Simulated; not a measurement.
# B6Ni3Er2, PBE: a self-consistent calculation at fixed positions

Program: an electronic-structure code (development build), plane waves with its own PAW datasets. The cell is a slab in vacuum. It was generated, and needn't be a real material.

## Input

Lengths are in Å, energies in eV and positions fractional. Keys for the starting density, mixing and convergence are left out.

```yaml
crystal:
  lattice:
    - [3.48533, 0.0, 0.0]
    - [-0.01747, 5.799676, 0.0]
    - [0.0, 0.0, 14.829695]
  atoms:
    - { symbol: B, position: [0.514005, 0.264917, 0.184138] }
    - { symbol: B, position: [0.518784, 0.579587, 0.320913] }
    - { symbol: Ni, position: [0.495189, 0.982972, 0.058403] }
    - { symbol: B, position: [0.500526, 0.363597, 0.090032] }
    - { symbol: B, position: [0.49993, 0.598785, 0.03007] }
    - { symbol: B, position: [0.506965, 0.006245, 0.212717] }
    - { symbol: B, position: [0.511893, 0.826912, 0.297955] }
    - { symbol: Ni, position: [0.997024, 0.173768, 0.145088] }
    - { symbol: Ni, position: [0.989802, 0.663015, 0.358524] }
    - { symbol: Er, position: [0.011442, 0.168101, 0.338175] }
    - { symbol: Er, position: [0.998118, 0.680737, 0.163672] }
kpoints:
  mp_grid: { grid: [5, 3, 1], shift: [0.5, 0.0, 0.0] }
magnetization:
  spin_polarized: false
scf:
  occupations: { method: fermi_dirac }
  lower_state_search: "off"
hamiltonian:
  pseudopotentials: { kind: paw }
  xc: pbe
basis:
  ecutwfc: 420
```

## Result

- Free energy: -42623.9748 eV per cell, -3874.9068 eV per atom (its zero depends on the PAW datasets)
- Energy extrapolated to zero smearing: -42623.3719 eV per cell
- Valence electrons: 116
- k-points at the start of the run: 8
- Spin: not polarised

Electrons near each atom are the smooth valence density's integral over a sphere (radii in Å: B 1.15, Ni 1.38, Er 1.40). The spheres may overlap, only waves up to 11 Å⁻¹ are summed, and the values aren't ionic charges.

| Atom | Electrons |
|---|---|
| B 1 | 3.76 |
| B 2 | 3.42 |
| Ni 3 | 17.53 |
| B 4 | 3.39 |
| B 5 | 2.59 |
| B 6 | 3.39 |
| B 7 | 3.48 |
| Ni 8 | 18.42 |
| Ni 9 | 18.09 |
| Er 10 | 20.00 |
| Er 11 | 20.06 |

Long-wave Fourier components of the smooth valence density, as its integral over the cell times exp(-iG·r), in electrons:

| h k l | d, Å | Re | Im |
|---|---|---|---|
| 0 0 1 | 14.830 | 21.2 | -83.9 |
| 0 0 2 | 7.415 | -18.1 | -14.0 |
| 0 1 0 | 5.800 | 14.3 | 2.50 |
| 0 1 1 | 5.401 | 14.9 | -7.31 |
| 0 1 -1 | 5.401 | 13.2 | 5.37 |
| 0 0 3 | 4.943 | 8.83 | -29.6 |
| 0 1 2 | 4.568 | 5.34 | -9.69 |
| 0 1 -2 | 4.568 | 9.31 | 12.1 |
| 0 1 3 | 3.762 | 5.78 | -9.10 |
| 0 1 -3 | 3.762 | 5.29 | 9.03 |
| 0 0 4 | 3.707 | -42.9 | -16.2 |
| 1 0 0 | 3.485 | 35.9 | 0.43 |
| 1 0 1 | 3.393 | -15.9 | -36.7 |
| 1 0 -1 | 3.393 | -16.9 | 36.3 |

This state isn't known to be the ground state.
